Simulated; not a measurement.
# SrCd2Sb2, r2SCAN: a self-consistent calculation at fixed positions

Program: an electronic-structure code (development build), plane waves with its own PAW datasets. The cell matches entry 7221362 of the Crystallography Open Database, at 1.015 times its volume per atom.

## Input

Lengths are in Å, energies in eV and positions fractional. Keys for the starting density, mixing and convergence are left out.

```yaml
crystal:
  lattice:
    - [2.36652, 4.098929, 0.0]
    - [-2.36652, 4.098929, 0.0]
    - [0.0, 0.0, 7.861932]
  atoms:
    - { symbol: Sr, position: [0.0, 0.0, 0.0] }
    - { symbol: Cd, position: [0.3333, 0.3334, 0.6308] }
    - { symbol: Cd, position: [0.6667, 0.6666, 0.3692] }
    - { symbol: Sb, position: [0.3333, 0.3334, 0.2508] }
    - { symbol: Sb, position: [0.6667, 0.6666, 0.7492] }
kpoints:
  mp_grid: { grid: [5, 5, 3], shift: [0.0, 0.0, 0.0] }
magnetization:
  spin_polarized: false
scf:
  occupations: { method: fermi_dirac }
  lower_state_search: "off"
hamiltonian:
  pseudopotentials: { kind: paw }
  xc: r2scan
basis:
  ecutwfc: 500
```

## Result

- Free energy: -33092.9631 eV per cell, -6618.5926 eV per atom (its zero depends on the PAW datasets)
- Energy extrapolated to zero smearing: -33092.9605 eV per cell
- Valence electrons: 80
- k-points at the start of the run: 24
- Spin: not polarised

Electrons near each atom are the smooth valence density's integral over a sphere (radii in Å: Sr 1.40, Cd 1.40, Sb 1.40). The spheres may overlap, only waves up to 11 Å⁻¹ are summed, and the values aren't ionic charges.

| Atom | Electrons |
|---|---|
| Sr 1 | 7.99 |
| Cd 2 | 18.69 |
| Cd 3 | 18.69 |
| Sb 4 | 13.24 |
| Sb 5 | 13.24 |

Long-wave Fourier components of the smooth valence density, as its integral over the cell times exp(-iG·r), in electrons:

| h k l | d, Å | Re | Im |
|---|---|---|---|
| 0 0 1 | 7.862 | -17.0 | 0.00 |
| 0 1 0 | 4.099 | -20.8 | 0.00 |
| 1 0 0 | 4.099 | -20.8 | 0.00 |
| 1 1 0 | 4.099 | -20.8 | 0.00 |
| 0 0 2 | 3.931 | -18.0 | 0.00 |
| 0 1 1 | 3.635 | 17.1 | 0.00 |
| 0 1 -1 | 3.635 | 14.6 | 0.00 |
| 1 1 1 | 3.635 | 14.6 | 0.00 |
| 1 1 -1 | 3.635 | 17.0 | 0.00 |
| 1 0 1 | 3.635 | 17.0 | 0.00 |
| 1 0 -1 | 3.635 | 14.6 | 0.00 |
| 0 1 2 | 2.837 | -8.49 | 0.00 |
| 0 1 -2 | 2.837 | 36.0 | 0.00 |
| 1 0 2 | 2.837 | -8.51 | 0.00 |

This state isn't known to be the ground state.
